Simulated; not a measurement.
# Si2S2Zr2, a composed functional: a self-consistent calculation at fixed positions

Program: an electronic-structure code (development build), plane waves with its own PAW datasets. The cell is strained, with displaced atoms. It was generated, and needn't be a real material.

## Input

Lengths are in Å, energies in eV and positions fractional. Keys for the starting density, mixing and convergence are left out.

```yaml
crystal:
  lattice:
    - [3.581601, 0.025118, 0.03352]
    - [0.025118, 3.482152, -0.004766]
    - [0.076199, -0.010835, 8.284762]
  atoms:
    - { symbol: Si, position: [0.037071, 0.995435, 0.019589] }
    - { symbol: Si, position: [0.556746, 0.469164, 0.983989] }
    - { symbol: S, position: [0.98131, 0.431246, 0.607977] }
    - { symbol: S, position: [0.498991, 0.060167, 0.405083] }
    - { symbol: Zr, position: [0.954688, 0.491633, 0.3017] }
    - { symbol: Zr, position: [0.548383, 0.047803, 0.747278] }
kpoints:
  mp_grid: { grid: [5, 5, 2], shift: [0.5, 0.0, 0.5] }
magnetization:
  spin_polarized: false
scf:
  occupations: { method: fermi_dirac, width: 0.0937 }
  lower_state_search: "off"
hamiltonian:
  pseudopotentials: { kind: paw }
  xc: { exchange: { rpw86: 0.39, slater: 0.61 }, correlation: lyp }
basis:
  ecutwfc: 420
```

## Result

- Free energy: -11205.4405 eV per cell, -1867.5734 eV per atom (its zero depends on the PAW datasets)
- Energy extrapolated to zero smearing: -11205.4172 eV per cell
- Valence electrons: 44
- k-points at the start of the run: 25
- Spin: not polarised

Electrons near each atom are the smooth valence density's integral over a sphere (radii in Å: Si 1.40, S 1.32, Zr 1.40). The spheres may overlap, only waves up to 11 Å⁻¹ are summed, and the values aren't ionic charges.

| Atom | Electrons |
|---|---|
| Si 1 | 3.54 |
| Si 2 | 3.68 |
| S 3 | 5.58 |
| S 4 | 5.57 |
| Zr 5 | 10.17 |
| Zr 6 | 10.27 |

Long-wave Fourier components of the smooth valence density, as its integral over the cell times exp(-iG·r), in electrons:

| h k l | d, Å | Re | Im |
|---|---|---|---|
| 0 0 1 | 8.284 | -5.46 | 0.85 |
| 0 0 2 | 4.142 | -8.05 | 4.31 |
| 1 0 0 | 3.581 | 0.03 | 4.79 |
| 0 1 0 | 3.482 | -0.19 | -5.35 |
| 1 0 1 | 3.309 | -2.28 | -9.65 |
| 1 0 -1 | 3.265 | -1.15 | 8.12 |
| 0 1 -1 | 3.213 | 0.00 | -6.80 |
| 0 1 1 | 3.207 | 3.56 | 10.3 |
| 0 0 3 | 2.761 | 7.65 | -2.47 |
| 1 0 2 | 2.734 | 0.00 | -4.07 |
| 1 0 -2 | 2.684 | 1.33 | -1.22 |
| 0 1 -2 | 2.669 | -0.55 | 0.97 |
| 0 1 2 | 2.662 | -0.44 | 1.31 |
| 1 1 0 | 2.514 | -10.4 | 0.63 |

This state isn't known to be the ground state.
